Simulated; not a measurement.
# Mg2W2As8, r2SCAN: a self-consistent calculation at fixed positions

Program: an electronic-structure code (development build), plane waves with its own PAW datasets. The cell is a known structure type with other elements put in, at an estimated volume. It was generated, and needn't be a real material.

## Input

Lengths are in Å, energies in eV and positions fractional. Keys for the starting density, mixing and convergence are left out.

```yaml
crystal:
  lattice:
    - [5.731944, 0.0, 0.0]
    - [0.0, 6.938644, 0.0]
    - [-0.097828, 0.0, 6.026721]
  atoms:
    - { symbol: Mg, position: [0.5, 0.675, 0.25] }
    - { symbol: Mg, position: [0.5, 0.325, 0.75] }
    - { symbol: W, position: [0.0, 0.1818, 0.25] }
    - { symbol: W, position: [0.0, 0.8182, 0.75] }
    - { symbol: As, position: [0.22, 0.106, 0.935] }
    - { symbol: As, position: [0.78, 0.106, 0.565] }
    - { symbol: As, position: [0.78, 0.894, 0.065] }
    - { symbol: As, position: [0.22, 0.894, 0.435] }
    - { symbol: As, position: [0.255, 0.377, 0.401] }
    - { symbol: As, position: [0.745, 0.377, 0.099] }
    - { symbol: As, position: [0.745, 0.623, 0.599] }
    - { symbol: As, position: [0.255, 0.623, 0.901] }
kpoints:
  mp_grid: { grid: [3, 3, 3], shift: [0.0, 0.0, 0.0] }
magnetization:
  spin_polarized: false
scf:
  occupations: { method: tetrahedron }
  lower_state_search: "off"
hamiltonian:
  pseudopotentials: { kind: paw }
  xc: r2scan
basis:
  ecutwfc: 500
```

## Result

- Free energy: -63557.5042 eV per cell, -5296.4587 eV per atom (its zero depends on the PAW datasets)
- Valence electrons: 168
- k-points at the start of the run: 10
- Spin: not polarised

Electrons near each atom are the smooth valence density's integral over a sphere (radii in Å: Mg 1.40, W 1.40, As 1.40). The spheres may overlap, only waves up to 11 Å⁻¹ are summed, and the values aren't ionic charges.

| Atom | Electrons |
|---|---|
| Mg 1 | 9.33 |
| Mg 2 | 9.33 |
| W 3 | 13.25 |
| W 4 | 13.25 |
| As 5 | 14.22 |
| As 6 | 14.22 |
| As 7 | 14.22 |
| As 8 | 14.22 |
| As 9 | 14.38 |
| As 10 | 14.38 |
| As 11 | 14.38 |
| As 12 | 14.38 |

Long-wave Fourier components of the smooth valence density, as its integral over the cell times exp(-iG·r), in electrons:

| h k l | d, Å | Re | Im |
|---|---|---|---|
| 0 1 0 | 6.939 | 5.71 | 0.00 |
| 1 0 0 | 5.731 | 13.7 | 0.00 |
| 0 1 1 | 4.550 | -12.2 | 0.00 |
| 0 1 -1 | 4.550 | 12.2 | 0.00 |
| 1 1 0 | 4.419 | 24.2 | 0.00 |
| 1 -1 0 | 4.419 | 24.2 | 0.00 |
| 1 1 -1 | 3.585 | 27.5 | 0.00 |
| 1 -1 -1 | 3.585 | -27.5 | 0.00 |
| 1 1 1 | 3.542 | -26.4 | 0.00 |
| 1 -1 1 | 3.542 | 26.4 | 0.00 |
| 0 2 0 | 3.469 | -8.79 | 0.00 |
| 0 0 2 | 3.013 | 11.4 | 0.00 |
| 0 2 1 | 3.007 | 16.3 | 0.00 |
| 0 2 -1 | 3.007 | -16.3 | 0.00 |

This state isn't known to be the ground state.
